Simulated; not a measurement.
# Rh3V, PBE: a self-consistent calculation at fixed positions

Program: an electronic-structure code (development build), plane waves with its own PAW datasets. The cell is a known structure type with other elements put in, at an estimated volume. It was generated, and needn't be a real material.

## Input

Lengths are in Å, energies in eV and positions fractional. Keys for the starting density, mixing and convergence are left out.

```yaml
crystal:
  lattice:
    - [3.747996, 0.0, 0.0]
    - [0.0, 3.747996, 0.0]
    - [0.0, 0.0, 3.747996]
  atoms:
    - { symbol: Rh, position: [0.0, 0.5, 0.5] }
    - { symbol: Rh, position: [0.5, 0.0, 0.5] }
    - { symbol: Rh, position: [0.5, 0.5, 0.0] }
    - { symbol: V, position: [0.0, 0.0, 0.0] }
kpoints:
  mp_grid: { grid: [5, 5, 5], shift: [0.5, 0.5, 0.5] }
magnetization:
  spin_polarized: false
scf:
  occupations: { method: fermi_dirac }
  lower_state_search: "off"
hamiltonian:
  pseudopotentials: { kind: paw }
  xc: pbe
basis:
  ecutwfc: 420
```

## Result

- Free energy: -22122.5775 eV per cell, -5530.6444 eV per atom (its zero depends on the PAW datasets)
- Energy extrapolated to zero smearing: -22122.5417 eV per cell
- Valence electrons: 64
- k-points at the start of the run: 10
- Spin: not polarised

Electrons near each atom are the smooth valence density's integral over a sphere (radii in Å: Rh 1.40, V 1.40). The spheres may overlap, only waves up to 11 Å⁻¹ are summed, and the values aren't ionic charges.

| Atom | Electrons |
|---|---|
| Rh 1 | 16.61 |
| Rh 2 | 16.61 |
| Rh 3 | 16.61 |
| V 4 | 12.48 |

Long-wave Fourier components of the smooth valence density, as its integral over the cell times exp(-iG·r), in electrons:

| h k l | d, Å | Re | Im |
|---|---|---|---|
| 0 0 1 | 3.748 | -2.93 | 0.00 |
| 0 1 0 | 3.748 | -2.93 | 0.00 |
| 1 0 0 | 3.748 | -2.93 | 0.00 |
| 0 1 1 | 2.650 | -2.00 | 0.00 |
| 0 1 -1 | 2.650 | -2.00 | 0.00 |
| 1 0 1 | 2.650 | -2.00 | 0.00 |
| 1 0 -1 | 2.650 | -2.00 | 0.00 |
| 1 1 0 | 2.650 | -2.00 | 0.00 |
| 1 -1 0 | 2.650 | -2.00 | 0.00 |
| 1 1 1 | 2.164 | 28.5 | 0.00 |
| 1 1 -1 | 2.164 | 28.5 | 0.00 |
| 1 -1 1 | 2.164 | 28.5 | 0.00 |
| 1 -1 -1 | 2.164 | 28.5 | 0.00 |
| 0 0 2 | 1.874 | 23.1 | 0.00 |

This state isn't known to be the ground state.
